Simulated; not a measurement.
# NaS5Sn4, PBE0: a self-consistent calculation at fixed positions

Program: an electronic-structure code (development build), plane waves with its own PAW datasets. The cell is a known structure type with other elements put in, at an estimated volume. It was generated, and needn't be a real material.

## Input

Lengths are in Å, energies in eV and positions fractional. Keys for the starting density, mixing and convergence are left out.

```yaml
crystal:
  lattice:
    - [5.030947, 0.0, 0.0]
    - [-2.515474, 4.356928, 0.0]
    - [-2.515474, 1.452309, 11.293814]
  atoms:
    - { symbol: Na, position: [0.499, 0.501, 0.497] }
    - { symbol: S, position: [0.591, 0.409, 0.773] }
    - { symbol: S, position: [0.939, 0.061, 0.817] }
    - { symbol: Sn, position: [0.7673, 0.2327, 0.3019] }
    - { symbol: Sn, position: [0.6785, 0.3215, 0.0355] }
    - { symbol: S, position: [0.855, 0.145, 0.565] }
    - { symbol: Sn, position: [0.2213, 0.7787, 0.6639] }
    - { symbol: S, position: [0.06, 0.94, 0.18] }
    - { symbol: Sn, position: [0.3137, 0.6863, 0.9411] }
    - { symbol: S, position: [0.138, 0.862, 0.414] }
kpoints:
  mp_grid: { grid: [3, 3, 1], shift: [0, 0, 0] }
magnetization:
  spin_polarized: false
scf:
  occupations: { method: fermi_dirac }
hamiltonian:
  pseudopotentials: { kind: paw }
  xc: pbe0
basis:
  ecutwfc: 420
```

## Result

The hybrid ran on the mesh above. Its free energy and density were then corrected to a 4×4×2 mesh, by adding the change that a PBE run showed between the two meshes.

- Free energy: -30107.9509 eV per cell, -3010.7951 eV per atom (its zero depends on the PAW datasets)
- Valence electrons: 95
- k-points at the start of the run: 4
- Spin: not polarised

Electrons near each atom are the smooth valence density's integral over a sphere (radii in Å: Na 1.40, S 1.32, Sn 1.40). The spheres may overlap, only waves up to 11 Å⁻¹ are summed, and the values aren't ionic charges.

| Atom | Electrons |
|---|---|
| Na 1 | 8.24 |
| S 2 | 5.04 |
| S 3 | 4.97 |
| Sn 4 | 11.87 |
| Sn 5 | 12.03 |
| S 6 | 5.16 |
| Sn 7 | 11.91 |
| S 8 | 5.06 |
| Sn 9 | 11.99 |
| S 10 | 5.14 |

Long-wave Fourier components of the smooth valence density, as its integral over the cell times exp(-iG·r), in electrons:

| h k l | d, Å | Re | Im |
|---|---|---|---|
| 0 0 1 | 11.294 | 1.05 | 5.55 |
| 0 0 2 | 5.647 | 7.30 | 1.75 |
| 1 0 0 | 4.321 | -3.66 | 2.22 |
| 1 -1 -1 | 4.321 | -3.68 | -2.22 |
| 0 1 0 | 4.321 | -3.66 | -2.22 |
| 1 0 -1 | 4.220 | -19.7 | 5.66 |
| 1 -1 0 | 4.220 | -19.7 | -5.67 |
| 0 1 1 | 4.220 | -19.7 | -5.66 |
| 1 0 1 | 3.874 | 12.0 | -1.21 |
| 1 -1 -2 | 3.874 | 12.0 | 1.21 |
| 0 1 -1 | 3.874 | 12.0 | 1.21 |
| 0 0 3 | 3.765 | 12.4 | 4.40 |
| 1 0 -2 | 3.665 | -11.5 | -0.70 |
| 1 -1 1 | 3.665 | -11.6 | 0.69 |

This state isn't known to be the ground state.
